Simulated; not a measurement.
# Tl2Tb4, PBE +U: a self-consistent calculation at fixed positions

Program: an electronic-structure code (development build), plane waves with its own PAW datasets. The cell is a known structure type with other elements put in, at an estimated volume. It was generated, and needn't be a real material.

## Input

Lengths are in Å, energies in eV and positions fractional. Keys for the starting density, mixing and convergence are left out.

```yaml
crystal:
  lattice:
    - [0.0, 0.0, 5.91267012]
    - [3.8549568, -3.8549568, 2.95633506]
    - [3.8549568, 3.8549568, -2.95633506]
  atoms:
    - { symbol: Tl, position: [0.25, 0.0, 0.0] }
    - { symbol: Tl, position: [0.75, 0.0, 0.0] }
    - { symbol: Tb, position: [0.658, 0.5, 0.816], spin: 6.0 }
    - { symbol: Tb, position: [0.158, 0.184, 0.5], spin: 6.0 }
    - { symbol: Tb, position: [0.342, 0.5, 0.184], spin: 6.0 }
    - { symbol: Tb, position: [0.842, 0.816, 0.5], spin: 6.0 }
kpoints:
  mp_grid: { grid: [4, 4, 4], shift: [0.0, 0.5, 0.5] }
magnetization:
  spin_polarized: true
scf:
  occupations: { method: methfessel_paxton, width: 0.286 }
hamiltonian:
  pseudopotentials: { kind: paw }
  xc: pbe
  hubbard:
    projectors: all-electron-ortho-atomic
    sites: [{ species: Tb, l: f, u_eff: 5.45 }]
basis:
  ecutwfc: 420
```

## Result

- Free energy: -62662.9553 eV per cell, -10443.8259 eV per atom (its zero depends on the PAW datasets)
- Energy extrapolated to zero smearing: -62662.9615 eV per cell
- Valence electrons: 102
- k-points at the start of the run: 32 (the crystal's symmetry wasn't imposed)
- Spin: collinear
- Total spin moment of the cell: about 28.6 μB

Electrons near each atom are the smooth valence density's integral over a sphere (radii in Å: Tl 1.40, Tb 1.40). The spheres may overlap, only waves up to 11 Å⁻¹ are summed, and the values aren't ionic charges. The spin moments are the program's own, from other spheres that don't overlap.

| Atom | Electrons | Spin moment, μB |
|---|---|---|
| Tl 1 | 11.52 | 0.04 |
| Tl 2 | 11.52 | 0.04 |
| Tb 3 | 16.65 | 6.49 |
| Tb 4 | 16.65 | 6.49 |
| Tb 5 | 16.65 | 6.49 |
| Tb 6 | 16.65 | 6.49 |

Long-wave Fourier components of the smooth valence density, as its integral over the cell times exp(-iG·r), in electrons:

| h k l | d, Å | Re | Im |
|---|---|---|---|
| 0 0 1 | 5.452 | 2.27 | 0.00 |
| 0 1 0 | 5.452 | 2.27 | 0.00 |
| 0 1 1 | 3.855 | -4.43 | 0.00 |
| 0 1 -1 | 3.855 | -4.43 | 0.00 |
| 1 0 1 | 2.978 | -34.8 | 0.00 |
| 1 0 -2 | 2.978 | 34.8 | 0.00 |
| 1 1 1 | 2.978 | 34.8 | 0.00 |
| 1 1 -2 | 2.978 | -34.8 | 0.00 |
| 1 2 0 | 2.978 | -34.8 | 0.00 |
| 1 2 -1 | 2.978 | 34.8 | 0.00 |
| 1 -1 0 | 2.978 | 34.8 | 0.00 |
| 1 -1 -1 | 2.978 | -34.8 | 0.00 |
| 2 1 -1 | 2.956 | 31.4 | 0.00 |
| 0 0 2 | 2.726 | 19.0 | 0.00 |

This state isn't known to be the ground state. An open f shell has many self-consistent states, and a run often ends in a higher one.
